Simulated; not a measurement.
# Cu4Fe4Se8, PBE: a self-consistent calculation at fixed positions

Program: an electronic-structure code (development build), plane waves with its own PAW datasets. The cell is disordered. It was generated, and needn't be a real material.

## Input

Lengths are in Å, energies in eV and positions fractional. Keys for the starting density, mixing and convergence are left out.

```yaml
crystal:
  lattice:
    - [5.734789, -0.883562, -0.930658]
    - [-0.132515, 8.300494, 0.309649]
    - [-0.883661, -0.18173, 7.973481]
  atoms:
    - { symbol: Cu, position: [0.178542, 0.517469, 0.326271] }
    - { symbol: Cu, position: [0.83554, 0.684803, 0.931668] }
    - { symbol: Cu, position: [0.186194, 0.180078, 0.450699] }
    - { symbol: Cu, position: [0.175344, 0.439932, 0.966362] }
    - { symbol: Fe, position: [0.333749, 0.136666, 0.10692] }
    - { symbol: Fe, position: [0.653248, 0.326114, 0.912943] }
    - { symbol: Fe, position: [0.68077, 0.014421, 0.395059] }
    - { symbol: Fe, position: [0.002641, 0.971244, 0.740416] }
    - { symbol: Se, position: [0.645162, 0.689768, 0.533255] }
    - { symbol: Se, position: [0.797007, 0.381386, 0.504837] }
    - { symbol: Se, position: [0.274927, 0.649567, 0.698633] }
    - { symbol: Se, position: [0.043221, 0.823948, 0.385605] }
    - { symbol: Se, position: [0.634489, 0.558756, 0.209819] }
    - { symbol: Se, position: [0.471907, 0.979355, 0.684561] }
    - { symbol: Se, position: [0.334832, 0.790565, 0.107798] }
    - { symbol: Se, position: [0.793629, 0.014462, 0.027185] }
kpoints:
  mp_grid: { grid: [3, 3, 3], shift: [0.5, 0.5, 0.0] }
magnetization:
  spin_polarized: false
scf:
  occupations: { method: fermi_dirac }
  lower_state_search: "off"
hamiltonian:
  pseudopotentials: { kind: paw }
  xc: pbe
basis:
  ecutwfc: 420
```

## Result

- Free energy: -88156.4792 eV per cell, -5509.7799 eV per atom (its zero depends on the PAW datasets)
- Energy extrapolated to zero smearing: -88155.8676 eV per cell
- Valence electrons: 268
- k-points at the start of the run: 14
- Spin: not polarised

Electrons near each atom are the smooth valence density's integral over a sphere (radii in Å: Cu 1.40, Fe 1.40, Se 1.40). The spheres may overlap, only waves up to 11 Å⁻¹ are summed, and the values aren't ionic charges.

| Atom | Electrons |
|---|---|
| Cu 1 | 17.97 |
| Cu 2 | 18.01 |
| Cu 3 | 17.96 |
| Cu 4 | 18.00 |
| Fe 5 | 14.88 |
| Fe 6 | 14.84 |
| Fe 7 | 14.94 |
| Fe 8 | 14.90 |
| Se 9 | 14.73 |
| Se 10 | 14.65 |
| Se 11 | 14.66 |
| Se 12 | 14.68 |
| Se 13 | 14.69 |
| Se 14 | 14.69 |
| Se 15 | 14.70 |
| Se 16 | 14.66 |

Long-wave Fourier components of the smooth valence density, as its integral over the cell times exp(-iG·r), in electrons:

| h k l | d, Å | Re | Im |
|---|---|---|---|
| 0 1 0 | 8.180 | -0.69 | 21.8 |
| 0 0 1 | 7.742 | -0.93 | -10.8 |
| 0 1 -1 | 5.710 | -5.31 | -12.8 |
| 1 0 0 | 5.586 | 4.45 | -3.79 |
| 0 1 1 | 5.540 | -15.8 | 7.82 |
| 1 0 -1 | 5.228 | 5.64 | -0.82 |
| 1 -1 0 | 5.038 | 3.22 | 4.24 |
| 1 -1 -1 | 4.720 | -4.86 | -0.76 |
| 1 1 0 | 4.280 | -11.1 | 9.77 |
| 1 1 -1 | 4.146 | -3.27 | 11.7 |
| 0 2 0 | 4.090 | 25.2 | -16.1 |
| 1 0 1 | 4.053 | -17.7 | 4.00 |
| 0 0 2 | 3.871 | 38.7 | 18.4 |
| 1 -1 1 | 3.856 | 2.84 | -12.5 |

This state isn't known to be the ground state.
